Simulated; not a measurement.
# F6MoNa, r2SCAN +U: a self-consistent calculation at fixed positions

Program: an electronic-structure code (development build), plane waves with its own PAW datasets. The cell is strained, with displaced atoms. It was generated, and needn't be a real material.

## Input

Lengths are in Å, energies in eV and positions fractional. Keys for the starting density, mixing and convergence are left out.

```yaml
crystal:
  lattice:
    - [0.021617, 4.13851, 4.161917]
    - [4.194161, 0.027046, 4.156488]
    - [4.18775, 4.12667, 0.033457]
  atoms:
    - { symbol: F, position: [0.782693, 0.192199, 0.211339] }
    - { symbol: F, position: [0.223678, 0.757455, 0.218854] }
    - { symbol: F, position: [0.204307, 0.765818, 0.79045] }
    - { symbol: F, position: [0.788181, 0.216568, 0.782866] }
    - { symbol: F, position: [0.217664, 0.222777, 0.785898] }
    - { symbol: F, position: [0.778567, 0.786603, 0.209269] }
    - { symbol: Mo, position: [0.984702, 0.017899, 0.998043] }
    - { symbol: Na, position: [0.503678, 0.517148, 0.469835] }
kpoints:
  mp_grid: { grid: [4, 4, 4], shift: [0.5, 0.0, 0.5] }
magnetization:
  spin_polarized: true
scf:
  occupations: { method: cold, width: 0.1087 }
hamiltonian:
  pseudopotentials: { kind: paw }
  xc: r2scan
  hubbard:
    projectors: all-electron-ortho-atomic
    sites: [{ species: Mo, l: d, u_eff: 0.73 }]
    double_counting: amf
basis:
  ecutwfc: 500
```

## Result

- Free energy: -11318.0233 eV per cell, -1414.7529 eV per atom (its zero depends on the PAW datasets)
- Energy extrapolated to zero smearing: -11318.0233 eV per cell
- Valence electrons: 65
- k-points at the start of the run: 32
- Spin: collinear
- Total spin moment of the cell: about 1.0 μB

Electrons near each atom are the smooth valence density's integral over a sphere (radii in Å: F 0.96, Mo 1.40, Na 1.40). The spheres may overlap, only waves up to 11 Å⁻¹ are summed, and the values aren't ionic charges. The spin moments are the program's own, from other spheres that don't overlap.

| Atom | Electrons | Spin moment, μB |
|---|---|---|
| F 1 | 6.97 | -0.01 |
| F 2 | 6.79 | 0.04 |
| F 3 | 6.76 | -0.01 |
| F 4 | 6.91 | 0.06 |
| F 5 | 6.82 | 0.05 |
| F 6 | 6.84 | 0.04 |
| Mo 7 | 15.39 | 0.37 |
| Na 8 | 8.29 | 0.00 |

Eigenvalues of the Hubbard occupation matrices (spin up; spin down):

- Mo 7 4d: 0.29 0.29 0.33 0.35 0.95; 0.25 0.27 0.28 0.33 0.34

Long-wave Fourier components of the smooth valence density, as the integral over the cell of the density times exp(-iG·r), in electrons:

| h k l | d, Å | Re | Im |
|---|---|---|---|
| 1 1 1 | 4.820 | 11.1 | 0.21 |
| 1 0 0 | 4.787 | 10.8 | 0.98 |
| 0 1 0 | 4.778 | 9.72 | 0.39 |
| 0 0 1 | 4.769 | 11.6 | -1.25 |
| 0 1 1 | 4.180 | 31.0 | -0.95 |
| 1 1 0 | 4.142 | 29.8 | 1.79 |
| 1 0 1 | 4.119 | 30.0 | 3.49 |
| 1 2 1 | 2.952 | 5.09 | -2.43 |
| 1 1 2 | 2.939 | 5.43 | -0.05 |
| 2 1 1 | 2.934 | 4.52 | 3.03 |
| 1 0 -1 | 2.933 | 5.20 | -1.54 |
| 1 -1 0 | 2.929 | 4.78 | 4.63 |
| 0 1 -1 | 2.907 | 4.13 | -1.81 |
| 1 2 2 | 2.525 | -1.58 | -3.12 |

This state isn't known to be the ground state.
